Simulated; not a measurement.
# F6Pt, a composed functional: a self-consistent calculation at fixed positions

Program: an electronic-structure code (development build), plane waves with its own PAW datasets. The cell is a crystal's, with a point defect. It was generated, and needn't be a real material. It carries a charge of -1 e.

## Input

Lengths are in Å, energies in eV and positions fractional. Keys for the starting density, mixing and convergence are left out.

```yaml
crystal:
  lattice:
    - [5.18519, -0.013009, 0.018126]
    - [-2.603861, 4.511591, -0.029818]
    - [0.024402, -3.025721, 4.885197]
  atoms:
    - { symbol: F, position: [0.235078, 0.877986, 0.772953] }
    - { symbol: F, position: [0.871052, 0.087734, 0.765073] }
    - { symbol: F, position: [0.648662, 0.529689, 0.75982] }
    - { symbol: F, position: [0.766543, 0.101108, 0.218619] }
    - { symbol: F, position: [0.145501, 0.883937, 0.21537] }
    - { symbol: F, position: [0.324815, 0.477294, 0.235021] }
    - { symbol: Pt, position: [0.993627, 0.985575, 0.999623] }
kpoints:
  mp_grid: { grid: [4, 5, 4], shift: [0.5, 0.0, 0.0] }
magnetization:
  spin_polarized: false
scf:
  occupations: { method: fermi_dirac }
  lower_state_search: "off"
hamiltonian:
  pseudopotentials: { kind: paw }
  xc: { exchange: rpbe, correlation: pbe }
total_charge: -1
basis:
  ecutwfc: 420
```

## Result

- Free energy: -17390.3634 eV per cell, -2484.3376 eV per atom (its zero depends on the PAW datasets)
- Energy extrapolated to zero smearing: -17390.2442 eV per cell
- Valence electrons: 61
- k-points at the start of the run: 40
- Spin: not polarised

Electrons near each atom are the smooth valence density's integral over a sphere (radii in Å: F 0.96, Pt 1.40). The spheres may overlap, only waves up to 11 Å⁻¹ are summed, and the values aren't ionic charges.

| Atom | Electrons |
|---|---|
| F 1 | 6.71 |
| F 2 | 6.72 |
| F 3 | 6.73 |
| F 4 | 6.76 |
| F 5 | 6.73 |
| F 6 | 6.69 |
| Pt 7 | 18.22 |

Long-wave Fourier components of the smooth valence density, as the integral over the cell of the density times exp(-iG·r), in electrons:

| h k l | d, Å | Re | Im |
|---|---|---|---|
| 0 0 1 | 4.871 | 19.3 | 0.25 |
| 0 1 -1 | 4.316 | 18.2 | 1.31 |
| 1 -1 0 | 4.291 | 15.3 | 0.57 |
| 1 0 0 | 4.289 | 16.1 | -0.48 |
| 1 -1 1 | 3.852 | 19.1 | 1.11 |
| 1 0 -1 | 3.820 | 20.8 | 0.31 |
| 0 1 0 | 3.819 | 19.4 | 2.87 |
| 0 1 -2 | 2.850 | 5.19 | 0.58 |
| 1 0 1 | 2.834 | 4.29 | -0.36 |
| 1 -1 -1 | 2.823 | 3.34 | -2.33 |
| 1 -2 1 | 2.604 | -5.82 | -0.82 |
| 1 1 -1 | 2.593 | -1.81 | 0.48 |
| 2 -1 0 | 2.592 | -3.66 | 2.48 |
| 1 -1 2 | 2.464 | 7.75 | -1.17 |

This state isn't known to be the ground state.
